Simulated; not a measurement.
# AuRb2As6, PBEsol: a self-consistent calculation at fixed positions

Program: an electronic-structure code (development build), plane waves with its own PAW datasets. The cell is a known structure type with other elements put in, at an estimated volume. It was generated, and needn't be a real material.

## Input

Lengths are in Å, energies in eV and positions fractional. Keys for the starting density, mixing and convergence are left out.

```yaml
crystal:
  lattice:
    - [0.0, 4.649975, 4.649975]
    - [4.649975, 0.0, 4.649975]
    - [4.649975, 4.649975, 0.0]
  atoms:
    - { symbol: Au, position: [0.0, 0.0, 0.0] }
    - { symbol: Rb, position: [0.25, 0.25, 0.25] }
    - { symbol: Rb, position: [0.75, 0.75, 0.75] }
    - { symbol: As, position: [0.75, 0.25, 0.25] }
    - { symbol: As, position: [0.25, 0.75, 0.25] }
    - { symbol: As, position: [0.25, 0.75, 0.75] }
    - { symbol: As, position: [0.75, 0.25, 0.75] }
    - { symbol: As, position: [0.25, 0.25, 0.75] }
    - { symbol: As, position: [0.75, 0.75, 0.25] }
kpoints:
  mp_grid: { grid: [4, 4, 4], shift: [0.0, 0.0, 0.0] }
magnetization:
  spin_polarized: false
scf:
  occupations: { method: gaussian, width: 0.1261 }
  lower_state_search: "off"
hamiltonian:
  pseudopotentials: { kind: paw }
  xc: pbesol
basis:
  ecutwfc: 420
```

## Result

- Free energy: -48313.9182 eV per cell, -5368.2131 eV per atom (its zero depends on the PAW datasets)
- Energy extrapolated to zero smearing: -48313.8857 eV per cell
- Valence electrons: 127
- k-points at the start of the run: 8
- Spin: not polarised

Electrons near each atom are the smooth valence density's integral over a sphere (radii in Å: Au 1.40, Rb 1.40, As 1.40). The spheres may overlap, only waves up to 11 Å⁻¹ are summed, and the values aren't ionic charges.

| Atom | Electrons |
|---|---|
| Au 1 | 18.75 |
| Rb 2 | 7.55 |
| Rb 3 | 7.55 |
| As 4 | 13.95 |
| As 5 | 13.95 |
| As 6 | 13.95 |
| As 7 | 13.95 |
| As 8 | 13.95 |
| As 9 | 13.95 |

Long-wave Fourier components of the smooth valence density, as its integral over the cell times exp(-iG·r), in electrons:

| h k l | d, Å | Re | Im |
|---|---|---|---|
| 0 0 1 | 5.369 | 16.0 | 0.00 |
| 0 1 0 | 5.369 | 16.0 | 0.00 |
| 1 0 0 | 5.369 | 16.0 | 0.00 |
| 1 1 1 | 5.369 | 16.0 | 0.00 |
| 0 1 1 | 4.650 | 27.4 | 0.00 |
| 1 0 1 | 4.650 | 27.4 | 0.00 |
| 1 1 0 | 4.650 | 27.4 | 0.00 |
| 0 1 -1 | 3.288 | 0.53 | 0.00 |
| 1 0 -1 | 3.288 | 0.53 | 0.00 |
| 1 1 2 | 3.288 | 0.53 | 0.00 |
| 1 2 1 | 3.288 | 0.53 | 0.00 |
| 1 -1 0 | 3.288 | 0.53 | 0.00 |
| 2 1 1 | 3.288 | 0.53 | 0.00 |
| 0 1 2 | 2.804 | 11.0 | 0.00 |

This state isn't known to be the ground state.
